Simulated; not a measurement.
# Ca2Al2F8I4, r2SCAN: a self-consistent calculation at fixed positions

Program: an electronic-structure code (development build), plane waves with its own PAW datasets. The cell is a known structure type with other elements put in, at an estimated volume. It was generated, and needn't be a real material.

## Input

Lengths are in Å, energies in eV and positions fractional. Keys for the starting density, mixing and convergence are left out.

```yaml
crystal:
  lattice:
    - [5.924156, 0.0, 0.0]
    - [-2.802545, 7.670775, 0.0]
    - [-0.708968, -1.977289, 8.10024]
  atoms:
    - { symbol: Ca, position: [0.3562, 0.3876, 0.2225] }
    - { symbol: Ca, position: [0.6438, 0.6124, 0.7775] }
    - { symbol: Al, position: [0.9945, 0.8281, 0.3384] }
    - { symbol: Al, position: [0.0055, 0.1719, 0.6616] }
    - { symbol: F, position: [0.2315, 0.6851, 0.2942] }
    - { symbol: F, position: [0.7685, 0.3149, 0.7058] }
    - { symbol: F, position: [0.1998, 0.0205, 0.208] }
    - { symbol: F, position: [0.8002, 0.9795, 0.792] }
    - { symbol: F, position: [0.7342, 0.6746, 0.1146] }
    - { symbol: F, position: [0.2658, 0.3254, 0.8854] }
    - { symbol: F, position: [0.2343, 0.3701, 0.5394] }
    - { symbol: F, position: [0.7657, 0.6299, 0.4606] }
    - { symbol: I, position: [0.7835, 0.2524, 0.1499] }
    - { symbol: I, position: [0.2165, 0.7476, 0.8501] }
    - { symbol: I, position: [0.2202, 0.9948, 0.5884] }
    - { symbol: I, position: [0.7798, 0.0052, 0.4116] }
kpoints:
  mp_grid: { grid: [4, 3, 3], shift: [0.5, 0.5, 0.0] }
magnetization:
  spin_polarized: false
scf:
  occupations: { method: fermi_dirac }
  lower_state_search: "off"
hamiltonian:
  pseudopotentials: { kind: paw }
  xc: r2scan
basis:
  ecutwfc: 500
```

## Result

- Free energy: -41323.4454 eV per cell, -2582.7153 eV per atom (its zero depends on the PAW datasets)
- Energy extrapolated to zero smearing: -41323.3196 eV per cell
- Valence electrons: 150
- k-points at the start of the run: 18
- Spin: not polarised

Electrons near each atom are the smooth valence density's integral over a sphere (radii in Å: Ca 1.40, Al 1.40, F 0.96, I 1.40). The spheres may overlap, only waves up to 11 Å⁻¹ are summed, and the values aren't ionic charges.

| Atom | Electrons |
|---|---|
| Ca 1 | 8.14 |
| Ca 2 | 8.14 |
| Al 3 | 2.48 |
| Al 4 | 2.48 |
| F 5 | 6.67 |
| F 6 | 6.67 |
| F 7 | 6.67 |
| F 8 | 6.67 |
| F 9 | 6.67 |
| F 10 | 6.67 |
| F 11 | 6.67 |
| F 12 | 6.67 |
| I 13 | 15.02 |
| I 14 | 15.02 |
| I 15 | 15.39 |
| I 16 | 15.39 |

Long-wave Fourier components of the smooth valence density, as its integral over the cell times exp(-iG·r), in electrons:

| h k l | d, Å | Re | Im |
|---|---|---|---|
| 0 0 1 | 8.100 | -10.5 | 0.00 |
| 0 1 0 | 7.452 | 11.7 | 0.00 |
| 0 1 -1 | 6.276 | -7.27 | 0.00 |
| 1 0 0 | 5.489 | 10.6 | 0.00 |
| 1 -1 0 | 5.487 | 7.24 | 0.00 |
| 1 0 -1 | 4.935 | -17.2 | 0.00 |
| 0 1 1 | 4.932 | -27.1 | 0.00 |
| 1 -1 1 | 4.566 | -5.69 | 0.00 |
| 1 -1 -1 | 4.520 | -17.1 | 0.00 |
| 1 0 1 | 4.234 | 5.14 | 0.00 |
| 0 0 2 | 4.050 | -18.7 | 0.00 |
| 0 1 -2 | 3.976 | 33.0 | 0.00 |
| 1 1 0 | 3.802 | 21.8 | 0.00 |
| 1 1 -1 | 3.802 | -1.66 | 0.00 |

This state isn't known to be the ground state.
